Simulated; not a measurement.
# C14, a composed functional: a self-consistent calculation at fixed positions

Program: an electronic-structure code (development build), plane waves with its own PAW datasets. The cell is a slab in vacuum. It was generated, and needn't be a real material.

## Input

Lengths are in Å, energies in eV and positions fractional. Keys for the starting density, mixing and convergence are left out.

```yaml
crystal:
  lattice:
    - [14.634578, 0.0, 0.0]
    - [-0.177003, -2.553493, 0.0]
    - [0.0, 0.0, 17.396808]
  atoms:
    - { symbol: C, position: [0.052531, 0.484569, 0.113019] }
    - { symbol: C, position: [0.939291, 0.370843, 0.117465] }
    - { symbol: C, position: [0.518505, 0.218194, 0.011443] }
    - { symbol: C, position: [0.47841, 0.192148, 0.095938] }
    - { symbol: C, position: [0.622955, 0.232026, 0.015984] }
    - { symbol: C, position: [0.37419, 0.147211, 0.091869] }
    - { symbol: C, position: [0.805644, 0.344053, 0.021993] }
    - { symbol: C, position: [0.197251, 0.076158, 0.074146] }
    - { symbol: C, position: [0.911379, 0.427418, 0.026241] }
    - { symbol: C, position: [0.081905, 0.992886, 0.065622] }
    - { symbol: C, position: [0.224731, 0.567247, 0.037544] }
    - { symbol: C, position: [0.768057, 0.816868, 0.066263] }
    - { symbol: C, position: [0.33467, 0.634321, 0.043877] }
    - { symbol: C, position: [0.659624, 0.791361, 0.056348] }
kpoints:
  mp_grid: { grid: [2, 7, 1], shift: [0.0, 0.5, 0.0] }
magnetization:
  spin_polarized: false
scf:
  occupations: { method: cold, width: 0.1288 }
  lower_state_search: "off"
hamiltonian:
  pseudopotentials: { kind: paw }
  xc: { exchange: r2scan, correlation: pbesol }
basis:
  ecutwfc: 500
```

## Result

- Free energy: -3505.0091 eV per cell, -250.3578 eV per atom (its zero depends on the PAW datasets)
- Energy extrapolated to zero smearing: -3505.0108 eV per cell
- Valence electrons: 56
- k-points at the start of the run: 8
- Spin: not polarised

Electrons near each atom are the smooth valence density's integral over a sphere (radii in Å: C 1.06). The spheres may overlap, only waves up to 11 Å⁻¹ are summed, and the values aren't ionic charges.

| Atom | Electrons |
|---|---|
| C 1 | 3.98 |
| C 2 | 3.51 |
| C 3 | 3.74 |
| C 4 | 3.75 |
| C 5 | 4.25 |
| C 6 | 4.05 |
| C 7 | 4.10 |
| C 8 | 4.23 |
| C 9 | 3.65 |
| C 10 | 3.96 |
| C 11 | 4.31 |
| C 12 | 4.03 |
| C 13 | 3.92 |
| C 14 | 4.14 |

Long-wave Fourier components of the smooth valence density, as its integral over the cell times exp(-iG·r), in electrons:

| h k l | d, Å | Re | Im |
|---|---|---|---|
| 0 0 1 | 17.397 | 49.9 | -19.7 |
| 1 0 0 | 14.600 | 0.33 | 0.15 |
| 1 0 1 | 11.183 | -2.63 | -1.50 |
| 1 0 -1 | 11.183 | 1.30 | 3.01 |
| 0 0 2 | 8.698 | 34.6 | -32.1 |
| 1 0 2 | 7.473 | -6.03 | -0.63 |
| 1 0 -2 | 7.473 | 0.28 | 5.23 |
| 2 0 0 | 7.300 | 0.21 | 0.27 |
| 2 0 1 | 6.731 | -0.33 | -2.02 |
| 2 0 -1 | 6.731 | -1.80 | 1.76 |
| 0 0 3 | 5.799 | 16.7 | -34.2 |
| 2 0 2 | 5.592 | -3.06 | -2.71 |
| 2 0 -2 | 5.592 | -4.69 | 0.73 |
| 1 0 3 | 5.389 | -7.79 | 2.44 |

This state isn't known to be the ground state.
